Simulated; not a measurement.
# Sr2O2Bi2S4, PBE: a self-consistent calculation at fixed positions

Program: an electronic-structure code (development build), plane waves with its own PAW datasets. The cell is a known structure type with other elements put in, then strained and with its atoms displaced. It was generated, and needn't be a real material.

## Input

Lengths are in Å, energies in eV and positions fractional. Keys for the starting density, mixing and convergence are left out.

```yaml
crystal:
  lattice:
    - [4.060598, 0.017134, -0.009812]
    - [0.017134, 4.048211, 0.001146]
    - [-0.033229, 0.003882, 13.681224]
  atoms:
    - { symbol: Sr, position: [0.24467, 0.269537, 0.103129] }
    - { symbol: Sr, position: [0.755227, 0.743254, 0.889327] }
    - { symbol: O, position: [0.730491, 0.265221, 0.997571] }
    - { symbol: O, position: [0.241426, 0.760429, 0.999354] }
    - { symbol: Bi, position: [0.283565, 0.246416, 0.625746] }
    - { symbol: Bi, position: [0.736207, 0.749233, 0.367922] }
    - { symbol: S, position: [0.265246, 0.263342, 0.37944] }
    - { symbol: S, position: [0.773981, 0.739169, 0.621345] }
    - { symbol: S, position: [0.212747, 0.232958, 0.806741] }
    - { symbol: S, position: [0.741956, 0.746047, 0.194481] }
kpoints:
  mp_grid: { grid: [5, 5, 2], shift: [0.0, 0.5, 0.0] }
magnetization:
  spin_polarized: false
scf:
  occupations: { method: gaussian, width: 0.0432 }
  lower_state_search: "off"
hamiltonian:
  pseudopotentials: { kind: paw }
  xc: pbe
basis:
  ecutwfc: 420
```

## Result

- Free energy: -36629.5794 eV per cell, -3662.9579 eV per atom (its zero depends on the PAW datasets)
- Energy extrapolated to zero smearing: -36629.5764 eV per cell
- Valence electrons: 86
- k-points at the start of the run: 26
- Spin: not polarised

Electrons near each atom are the smooth valence density's integral over a sphere (radii in Å: Sr 1.40, O 0.95, Bi 1.40, S 1.32). The spheres may overlap, only waves up to 11 Å⁻¹ are summed, and the values aren't ionic charges.

| Atom | Electrons |
|---|---|
| Sr 1 | 8.11 |
| Sr 2 | 8.10 |
| O 3 | 5.45 |
| O 4 | 5.45 |
| Bi 5 | 12.67 |
| Bi 6 | 12.75 |
| S 7 | 5.24 |
| S 8 | 5.23 |
| S 9 | 5.30 |
| S 10 | 5.36 |

Long-wave Fourier components of the smooth valence density, as its integral over the cell times exp(-iG·r), in electrons:

| h k l | d, Å | Re | Im |
|---|---|---|---|
| 0 0 1 | 13.681 | 2.61 | 0.08 |
| 0 0 2 | 6.841 | 6.63 | 0.43 |
| 0 0 3 | 4.560 | 19.3 | 0.90 |
| 1 0 0 | 4.061 | -2.01 | 0.24 |
| 0 1 0 | 4.048 | -1.28 | 0.09 |
| 1 0 -1 | 3.898 | -6.23 | -0.83 |
| 1 0 1 | 3.888 | 10.4 | 0.77 |
| 0 1 1 | 3.882 | 8.11 | 1.10 |
| 0 1 -1 | 3.881 | -9.20 | -0.85 |
| 1 0 -2 | 3.499 | 17.2 | -2.28 |
| 0 1 2 | 3.485 | -18.3 | -0.89 |
| 1 0 2 | 3.484 | -18.4 | -0.50 |
| 0 1 -2 | 3.483 | 17.1 | -1.67 |
| 0 0 4 | 3.420 | -22.6 | -1.88 |

This state isn't known to be the ground state.
